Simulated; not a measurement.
# Ga2CdS4, PBE0: a self-consistent calculation at fixed positions

Program: an electronic-structure code (development build), plane waves with its own PAW datasets. The cell matches entry 1537372 of the Crystallography Open Database, at 1.040 times its volume per atom.

## Input

Lengths are in Å, energies in eV and positions fractional. Keys for the starting density, mixing and convergence are left out.

```yaml
crystal:
  lattice:
    - [0.0, 5.649511, 0.0]
    - [5.649511, 0.0, 0.0]
    - [2.824756, 2.824756, -5.103406]
  atoms:
    - { symbol: Ga, position: [0.5, 0.5, 0.0] }
    - { symbol: Ga, position: [0.75, 0.25, 0.5] }
    - { symbol: Cd, position: [0.0, 0.0, 0.0] }
    - { symbol: S, position: [0.4, 0.41, 0.72] }
    - { symbol: S, position: [0.59, 0.12, 0.28] }
    - { symbol: S, position: [0.88, 0.87, 0.72] }
    - { symbol: S, position: [0.13, 0.6, 0.28] }
kpoints:
  mp_grid: { grid: [2, 2, 2], shift: [0, 0, 0] }
magnetization:
  spin_polarized: false
scf:
  occupations: { method: fermi_dirac, width: 0.1402 }
hamiltonian:
  pseudopotentials: { kind: paw }
  xc: pbe0
basis:
  ecutwfc: 420
```

## Result

The hybrid ran on the mesh above. Its free energy and density were then corrected to a 4×4×4 mesh, by adding the change that a PBE run showed between the two meshes.

- Free energy: -19440.8835 eV per cell, -2777.2691 eV per atom (its zero depends on the PAW datasets)
- Valence electrons: 70
- k-points at the start of the run: 4
- Spin: not polarised

Electrons near each atom are the smooth valence density's integral over a sphere (radii in Å: Ga 1.40, Cd 1.40, S 1.32). The spheres may overlap, only waves up to 11 Å⁻¹ are summed, and the values aren't ionic charges.

| Atom | Electrons |
|---|---|
| Ga 1 | 12.05 |
| Ga 2 | 12.15 |
| Cd 3 | 18.70 |
| S 4 | 5.35 |
| S 5 | 5.35 |
| S 6 | 5.35 |
| S 7 | 5.35 |

Long-wave Fourier components of the smooth valence density, as its integral over the cell times exp(-iG·r), in electrons:

| h k l | d, Å | Re | Im |
|---|---|---|---|
| 0 0 1 | 5.103 | 13.6 | 0.00 |
| 0 1 0 | 4.943 | 4.85 | -10.5 |
| 1 0 0 | 4.943 | 4.85 | 10.5 |
| 0 1 1 | 4.943 | 4.85 | 10.5 |
| 1 0 1 | 4.943 | 4.85 | -10.5 |
| 1 -1 0 | 3.995 | 15.7 | 0.00 |
| 1 1 1 | 3.995 | 15.7 | 0.00 |
| 1 -1 1 | 3.146 | 32.3 | 11.2 |
| 1 -1 -1 | 3.146 | 32.3 | -11.2 |
| 1 1 0 | 3.146 | 32.3 | 11.2 |
| 1 1 2 | 3.146 | 32.3 | -11.2 |
| 0 1 2 | 2.915 | 5.20 | -8.88 |
| 0 1 -1 | 2.915 | 5.20 | 8.88 |
| 1 0 2 | 2.915 | 5.20 | 8.88 |

This state isn't known to be the ground state.
